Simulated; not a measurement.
# NS2Cl6Sb, PBE: a self-consistent calculation at fixed positions

Program: an electronic-structure code (development build), plane waves with its own PAW datasets. The cell is strained, with displaced atoms. It was generated, and needn't be a real material.

## Input

Lengths are in Å, energies in eV and positions fractional. Keys for the starting density, mixing and convergence are left out.

```yaml
crystal:
  lattice:
    - [0.152475, 0.017283, 7.289316]
    - [4.821144, -4.192184, 3.735182]
    - [4.55298, 4.057304, -3.534636]
  atoms:
    - { symbol: "N", position: [0.041733, 0.488807, 0.520092] }
    - { symbol: S, position: [0.177034, 0.320731, 0.675057] }
    - { symbol: S, position: [0.854421, 0.669364, 0.345058] }
    - { symbol: Cl, position: [0.286454, 0.72384, 0.314006] }
    - { symbol: Cl, position: [0.698094, 0.287952, 0.714266] }
    - { symbol: Sb, position: [0.023919, 0.992864, 0.007089] }
    - { symbol: Cl, position: [0.23918, 0.190973, 0.184006] }
    - { symbol: Cl, position: [0.202726, 0.839221, 0.797314] }
    - { symbol: Cl, position: [0.743608, 0.193599, 0.171116] }
    - { symbol: Cl, position: [0.768808, 0.797252, 0.819402] }
kpoints:
  mp_grid: { grid: [4, 3, 3], shift: [0.5, 0.5, 0.0] }
magnetization:
  spin_polarized: false
scf:
  occupations: { method: gaussian, width: 0.0218 }
  lower_state_search: "off"
hamiltonian:
  pseudopotentials: { kind: paw }
  xc: pbe
basis:
  ecutwfc: 420
```

## Result

- Free energy: -15151.3430 eV per cell, -1515.1343 eV per atom (its zero depends on the PAW datasets)
- Energy extrapolated to zero smearing: -15151.3430 eV per cell
- Valence electrons: 74
- k-points at the start of the run: 18
- Spin: not polarised

Electrons near each atom are the smooth valence density's integral over a sphere (radii in Å: N 1.02, S 1.32, Cl 1.28, Sb 1.40). The spheres may overlap, only waves up to 11 Å⁻¹ are summed, and the values aren't ionic charges.

| Atom | Electrons |
|---|---|
| N 1 | 5.75 |
| S 2 | 6.38 |
| S 3 | 5.94 |
| Cl 4 | 6.18 |
| Cl 5 | 6.18 |
| Sb 6 | 13.11 |
| Cl 7 | 6.16 |
| Cl 8 | 6.27 |
| Cl 9 | 6.15 |
| Cl 10 | 6.12 |

Long-wave Fourier components of the smooth valence density, as its integral over the cell times exp(-iG·r), in electrons:

| h k l | d, Å | Re | Im |
|---|---|---|---|
| 0 1 0 | 6.286 | 10.7 | -0.21 |
| 0 0 1 | 6.111 | 9.24 | 1.00 |
| 1 1 0 | 5.872 | 10.8 | 0.94 |
| 1 0 -1 | 5.635 | 11.3 | 0.40 |
| 1 0 0 | 5.480 | 20.3 | -3.06 |
| 1 1 -1 | 5.449 | 18.5 | -1.27 |
| 0 1 1 | 4.683 | 19.2 | -1.98 |
| 0 1 -1 | 4.132 | 21.2 | -0.58 |
| 1 2 0 | 3.644 | 15.1 | -1.72 |
| 2 1 -1 | 3.642 | 10.9 | -3.85 |
| 1 1 1 | 3.583 | 12.7 | -1.97 |
| 1 -1 -1 | 3.537 | 13.1 | -4.18 |
| 1 0 -2 | 3.466 | 12.5 | -1.01 |
| 1 2 -1 | 3.401 | 1.67 | -2.01 |

This state isn't known to be the ground state.
